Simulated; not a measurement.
# Pr2Rb2Se8, PBEsol: a self-consistent calculation at fixed positions

Program: an electronic-structure code (development build), plane waves with its own PAW datasets. The cell is a known structure type with other elements put in, then strained and with its atoms displaced. It was generated, and needn't be a real material.

## Input

Lengths are in Å, energies in eV and positions fractional. Keys for the starting density, mixing and convergence are left out.

```yaml
crystal:
  lattice:
    - [6.647131, 0.003337, -0.009567]
    - [0.003337, 6.647472, 0.003345]
    - [-0.012514, 0.004376, 8.697193]
  atoms:
    - { symbol: Pr, position: [0.261034, 0.243262, 0.49207] }
    - { symbol: Pr, position: [0.756137, 0.72993, 0.495413] }
    - { symbol: Rb, position: [0.239666, 0.26657, 0.988294] }
    - { symbol: Rb, position: [0.769586, 0.782726, 0.989131] }
    - { symbol: Se, position: [0.627764, 0.107688, 0.278335] }
    - { symbol: Se, position: [0.403446, 0.608553, 0.292477] }
    - { symbol: Se, position: [0.897944, 0.405878, 0.293871] }
    - { symbol: Se, position: [0.095378, 0.87202, 0.301128] }
    - { symbol: Se, position: [0.604948, 0.398493, 0.707536] }
    - { symbol: Se, position: [0.402025, 0.898395, 0.693068] }
    - { symbol: Se, position: [0.871489, 0.091339, 0.707847] }
    - { symbol: Se, position: [0.110488, 0.582372, 0.695508] }
kpoints:
  mp_grid: { grid: [3, 3, 2], shift: [0.0, 0.5, 0.0] }
magnetization:
  spin_polarized: false
scf:
  occupations: { method: fermi_dirac }
  lower_state_search: "off"
hamiltonian:
  pseudopotentials: { kind: paw }
  xc: pbesol
basis:
  ecutwfc: 420
```

## Result

- Free energy: -63521.8472 eV per cell, -5293.4873 eV per atom (its zero depends on the PAW datasets)
- Energy extrapolated to zero smearing: -63521.3635 eV per cell
- Valence electrons: 172
- k-points at the start of the run: 10
- Spin: not polarised

Electrons near each atom are the smooth valence density's integral over a sphere (radii in Å: Pr 1.40, Rb 1.40, Se 1.40). The spheres may overlap, only waves up to 11 Å⁻¹ are summed, and the values aren't ionic charges.

| Atom | Electrons |
|---|---|
| Pr 1 | 10.29 |
| Pr 2 | 10.33 |
| Rb 3 | 7.45 |
| Rb 4 | 7.46 |
| Se 5 | 14.81 |
| Se 6 | 14.84 |
| Se 7 | 14.85 |
| Se 8 | 14.84 |
| Se 9 | 14.82 |
| Se 10 | 14.80 |
| Se 11 | 14.80 |
| Se 12 | 14.83 |

Long-wave Fourier components of the smooth valence density, as its integral over the cell times exp(-iG·r), in electrons:

| h k l | d, Å | Re | Im |
|---|---|---|---|
| 0 0 1 | 8.697 | -41.1 | -0.52 |
| 0 1 0 | 6.647 | -2.53 | 1.60 |
| 1 0 0 | 6.647 | 0.52 | 4.41 |
| 1 0 -1 | 5.289 | -0.27 | 4.27 |
| 0 1 1 | 5.284 | 5.34 | -1.62 |
| 0 1 -1 | 5.279 | -0.28 | -4.28 |
| 1 0 1 | 5.274 | 0.98 | -1.45 |
| 1 1 0 | 4.703 | 8.83 | 6.85 |
| 1 -1 0 | 4.698 | -11.6 | 2.79 |
| 0 0 2 | 4.349 | -59.5 | -1.27 |
| 1 1 -1 | 4.139 | -4.84 | 5.36 |
| 1 -1 -1 | 4.138 | 8.95 | 2.08 |
| 1 1 1 | 4.134 | -5.15 | -0.24 |
| 1 -1 1 | 4.129 | 4.97 | 4.64 |

This state isn't known to be the ground state.
